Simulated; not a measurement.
# F6MgPd, PBE: a self-consistent calculation at fixed positions

Program: an electronic-structure code (development build), plane waves with its own PAW datasets. The cell matches entry 1537398 of the Crystallography Open Database, at 0.986 times its volume per atom.

## Input

Lengths are in Å, energies in eV and positions fractional. Keys for the starting density, mixing and convergence are left out.

```yaml
crystal:
  lattice:
    - [2.478066, 4.29213, 0.0]
    - [-2.478066, 4.29213, 0.0]
    - [0.0, -2.86142, 4.471794]
  atoms:
    - { symbol: F, position: [0.244, 0.624, 0.775] }
    - { symbol: F, position: [0.907, 0.244, 0.775] }
    - { symbol: F, position: [0.624, 0.907, 0.775] }
    - { symbol: F, position: [0.756, 0.376, 0.225] }
    - { symbol: F, position: [0.093, 0.756, 0.225] }
    - { symbol: F, position: [0.376, 0.093, 0.225] }
    - { symbol: Mg, position: [0.5, 0.5, 0.5] }
    - { symbol: Pd, position: [0.0, 0.0, 0.0] }
kpoints:
  mp_grid: { grid: [5, 5, 4], shift: [0.0, 0.0, 0.0] }
magnetization:
  spin_polarized: false
scf:
  occupations: { method: fermi_dirac }
  lower_state_search: "off"
hamiltonian:
  pseudopotentials: { kind: paw }
  xc: pbe
basis:
  ecutwfc: 420
```

## Result

- Free energy: -13746.4146 eV per cell, -1718.3018 eV per atom (its zero depends on the PAW datasets)
- Energy extrapolated to zero smearing: -13746.4146 eV per cell
- Valence electrons: 70
- k-points at the start of the run: 51
- Spin: not polarised

Electrons near each atom are the smooth valence density's integral over a sphere (radii in Å: F 0.96, Mg 1.40, Pd 1.40). The spheres may overlap, only waves up to 11 Å⁻¹ are summed, and the values aren't ionic charges.

| Atom | Electrons |
|---|---|
| F 1 | 6.77 |
| F 2 | 6.77 |
| F 3 | 6.77 |
| F 4 | 6.77 |
| F 5 | 6.77 |
| F 6 | 6.77 |
| Mg 7 | 9.37 |
| Pd 8 | 18.97 |

Long-wave Fourier components of the smooth valence density, as its integral over the cell times exp(-iG·r), in electrons:

| h k l | d, Å | Re | Im |
|---|---|---|---|
| 0 0 1 | 4.472 | 12.0 | 0.00 |
| 0 1 0 | 4.088 | 7.71 | 0.00 |
| 1 0 0 | 4.088 | 7.71 | 0.00 |
| 1 1 -1 | 4.088 | 7.71 | 0.00 |
| 0 1 -1 | 3.615 | 23.5 | 0.00 |
| 1 0 -1 | 3.615 | 23.5 | 0.00 |
| 1 1 0 | 3.615 | 23.5 | 0.00 |
| 1 0 1 | 2.643 | 14.5 | 0.00 |
| 0 1 1 | 2.643 | 14.5 | 0.00 |
| 1 1 -2 | 2.643 | 14.5 | 0.00 |
| 1 -1 0 | 2.478 | 2.04 | 0.00 |
| 1 2 -1 | 2.478 | 2.04 | 0.00 |
| 2 1 -1 | 2.478 | 2.04 | 0.00 |
| 0 1 -2 | 2.275 | 1.80 | 0.00 |

This state isn't known to be the ground state.
